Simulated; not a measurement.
# ThGe, PBE: a self-consistent calculation at fixed positions

Program: an electronic-structure code (development build), plane waves with its own PAW datasets. The cell is strained, with displaced atoms. It was generated, and needn't be a real material.

## Input

Lengths are in Å, energies in eV and positions fractional. Keys for the starting density, mixing and convergence are left out.

```yaml
crystal:
  lattice:
    - [0.000331, 2.975102, 2.977799]
    - [2.973976, -0.001926, 2.980055]
    - [2.97177, 2.975152, 0.00028]
  atoms:
    - { symbol: Th, position: [0.912121, 0.080271, 0.000384] }
    - { symbol: Ge, position: [0.459767, 0.529481, 0.524511] }
kpoints:
  mp_grid: { grid: [5, 5, 5], shift: [0.5, 0.5, 0.0] }
magnetization:
  spin_polarized: false
scf:
  occupations: { method: methfessel_paxton, width: 0.0242 }
  lower_state_search: "off"
hamiltonian:
  pseudopotentials: { kind: paw }
  xc: pbe
basis:
  ecutwfc: 420
```

## Result

- Free energy: -17529.9817 eV per cell, -8764.9909 eV per atom (its zero depends on the PAW datasets)
- Energy extrapolated to zero smearing: -17529.9817 eV per cell
- Valence electrons: 26
- k-points at the start of the run: 63
- Spin: not polarised

Electrons near each atom are the smooth valence density's integral over a sphere (radii in Å: Th 1.40, Ge 1.40). The spheres may overlap, only waves up to 11 Å⁻¹ are summed, and the values aren't ionic charges.

| Atom | Electrons |
|---|---|
| Th 1 | 8.55 |
| Ge 2 | 13.35 |

Long-wave Fourier components of the smooth valence density, as its integral over the cell times exp(-iG·r), in electrons:

| h k l | d, Å | Re | Im |
|---|---|---|---|
| 0 1 0 | 3.439 | -6.08 | -0.44 |
| 1 1 1 | 3.436 | -5.60 | 1.14 |
| 0 0 1 | 3.435 | -5.51 | 1.61 |
| 1 0 0 | 3.435 | -6.04 | -0.06 |
| 1 1 0 | 2.979 | 13.4 | 0.83 |
| 1 0 1 | 2.976 | 12.8 | 2.83 |
| 0 1 1 | 2.973 | 12.4 | -4.99 |
| 0 1 -1 | 2.106 | 8.72 | -0.89 |
| 1 2 1 | 2.105 | 8.48 | -2.63 |
| 2 1 1 | 2.105 | 8.55 | 2.01 |
| 1 -1 0 | 2.104 | 7.48 | 4.37 |
| 1 0 -1 | 2.103 | 8.07 | 3.69 |
| 1 1 2 | 2.103 | 8.63 | -1.73 |
| 1 2 0 | 1.797 | -6.09 | 0.52 |

This state isn't known to be the ground state.
